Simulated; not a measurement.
# Au4Sr4Sb4, PBE: a self-consistent calculation at fixed positions

Program: an electronic-structure code (development build), plane waves with its own PAW datasets. The cell is disordered. It was generated, and needn't be a real material.

## Input

Lengths are in Å, energies in eV and positions fractional. Keys for the starting density, mixing and convergence are left out.

```yaml
crystal:
  lattice:
    - [6.911521, 0.280873, -0.785889]
    - [-0.267928, 6.305617, 0.878697]
    - [-0.374241, 0.296507, 7.658203]
  atoms:
    - { symbol: Au, position: [0.014598, 0.84414, 0.897289] }
    - { symbol: Au, position: [0.810466, 0.304561, 0.062059] }
    - { symbol: Au, position: [0.177283, 0.089258, 0.631709] }
    - { symbol: Au, position: [0.544759, 0.057447, 0.565984] }
    - { symbol: Sr, position: [0.497797, 0.980117, 0.169851] }
    - { symbol: Sr, position: [0.396518, 0.524191, 0.546455] }
    - { symbol: Sr, position: [0.861564, 0.749582, 0.517188] }
    - { symbol: Sr, position: [0.188422, 0.382835, 0.91963] }
    - { symbol: Sb, position: [0.533538, 0.490708, 0.194795] }
    - { symbol: Sb, position: [0.054648, 0.588767, 0.225766] }
    - { symbol: Sb, position: [0.846631, 0.286167, 0.431954] }
    - { symbol: Sb, position: [0.618055, 0.712405, 0.868723] }
kpoints:
  mp_grid: { grid: [3, 3, 3], shift: [0.0, 0.0, 0.5] }
magnetization:
  spin_polarized: false
scf:
  occupations: { method: fermi_dirac }
  lower_state_search: "off"
hamiltonian:
  pseudopotentials: { kind: paw }
  xc: pbe
basis:
  ecutwfc: 420
```

## Result

- Free energy: -92714.0650 eV per cell, -7726.1721 eV per atom (its zero depends on the PAW datasets)
- Energy extrapolated to zero smearing: -92713.9708 eV per cell
- Valence electrons: 176
- k-points at the start of the run: 14
- Spin: not polarised

Electrons near each atom are the smooth valence density's integral over a sphere (radii in Å: Au 1.40, Sr 1.40, Sb 1.40). The spheres may overlap, only waves up to 11 Å⁻¹ are summed, and the values aren't ionic charges.

| Atom | Electrons |
|---|---|
| Au 1 | 17.85 |
| Au 2 | 17.93 |
| Au 3 | 17.89 |
| Au 4 | 17.90 |
| Sr 5 | 8.10 |
| Sr 6 | 8.16 |
| Sr 7 | 8.16 |
| Sr 8 | 8.13 |
| Sb 9 | 13.36 |
| Sb 10 | 13.27 |
| Sb 11 | 13.27 |
| Sb 12 | 13.18 |

Long-wave Fourier components of the smooth valence density, as the integral over the cell of the density times exp(-iG·r), in electrons:

| h k l | d, Å | Re | Im |
|---|---|---|---|
| 0 0 1 | 7.455 | 0.79 | 2.03 |
| 1 0 0 | 6.872 | 5.53 | 15.5 |
| 0 1 0 | 6.270 | -2.05 | -5.85 |
| 1 0 -1 | 5.508 | -3.10 | 4.49 |
| 0 1 1 | 5.282 | -31.5 | 48.8 |
| 1 0 1 | 4.694 | 27.0 | 10.6 |
| 1 1 0 | 4.658 | 1.84 | -6.11 |
| 1 -1 0 | 4.606 | -6.03 | -9.16 |
| 0 1 -1 | 4.427 | -8.79 | -17.1 |
| 1 -1 -1 | 4.414 | 1.31 | -33.0 |
| 1 1 1 | 3.994 | 17.2 | -12.1 |
| 1 1 -1 | 3.908 | 8.82 | 9.62 |
| 0 0 2 | 3.727 | 20.2 | -16.0 |
| 1 -1 1 | 3.559 | 7.28 | 30.6 |

This state isn't known to be the ground state.
